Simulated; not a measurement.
# NiV2Se4, r2SCAN: a self-consistent calculation at fixed positions

Program: an electronic-structure code (development build), plane waves with its own PAW datasets. The cell matches entry 4344328 of the Crystallography Open Database, at 0.971 times its volume per atom.

## Input

Lengths are in Å, energies in eV and positions fractional. Keys for the starting density, mixing and convergence are left out.

```yaml
crystal:
  lattice:
    - [0.0, 3.403899, 0.0]
    - [6.407194, -1.701949, 0.0]
    - [2.74262, 0.0, -5.429461]
  atoms:
    - { symbol: Ni, position: [0.0, 0.0, 0.0] }
    - { symbol: V, position: [0.7408, 0.4816, 0.3049] }
    - { symbol: V, position: [0.2592, 0.5184, 0.6951] }
    - { symbol: Se, position: [0.6375, 0.275, 0.027] }
    - { symbol: Se, position: [0.3625, 0.725, 0.973] }
    - { symbol: Se, position: [0.1108, 0.2216, 0.5512] }
    - { symbol: Se, position: [0.8892, 0.7784, 0.4488] }
kpoints:
  mp_grid: { grid: [6, 3, 4], shift: [0.5, 0.5, 0.0] }
magnetization:
  spin_polarized: false
scf:
  occupations: { method: cold, width: 0.1025 }
  lower_state_search: "off"
hamiltonian:
  pseudopotentials: { kind: paw }
  xc: r2scan
basis:
  ecutwfc: 500
```

## Result

- Free energy: -33596.5937 eV per cell, -4799.5134 eV per atom (its zero depends on the PAW datasets)
- Energy extrapolated to zero smearing: -33596.5942 eV per cell
- Valence electrons: 108
- k-points at the start of the run: 36
- Spin: not polarised

Electrons near each atom are the smooth valence density's integral over a sphere (radii in Å: Ni 1.38, V 1.40, Se 1.40). The spheres may overlap, only waves up to 11 Å⁻¹ are summed, and the values aren't ionic charges.

| Atom | Electrons |
|---|---|
| Ni 1 | 17.71 |
| V 2 | 12.46 |
| V 3 | 12.46 |
| Se 4 | 15.21 |
| Se 5 | 15.21 |
| Se 6 | 15.34 |
| Se 7 | 15.34 |

Long-wave Fourier components of the smooth valence density, as its integral over the cell times exp(-iG·r), in electrons:

| h k l | d, Å | Re | Im |
|---|---|---|---|
| 0 1 0 | 5.719 | -5.27 | 0.00 |
| 0 0 1 | 5.429 | 9.82 | 0.00 |
| 0 1 1 | 5.311 | 16.3 | 0.00 |
| 0 1 -1 | 3.270 | 11.3 | 0.00 |
| 1 0 0 | 3.263 | 15.8 | 0.00 |
| 1 -1 0 | 3.263 | 15.8 | 0.00 |
| 0 2 1 | 3.192 | 14.6 | 0.00 |
| 0 1 2 | 3.040 | 7.44 | 0.00 |
| 1 0 1 | 2.970 | 6.98 | 0.00 |
| 1 -1 -1 | 2.970 | 6.97 | 0.00 |
| 0 2 0 | 2.860 | -10.9 | 0.00 |
| 0 0 2 | 2.715 | 36.6 | 0.00 |
| 0 2 2 | 2.655 | -35.7 | 0.00 |
| 1 -1 1 | 2.650 | -35.0 | 0.00 |

This state isn't known to be the ground state.
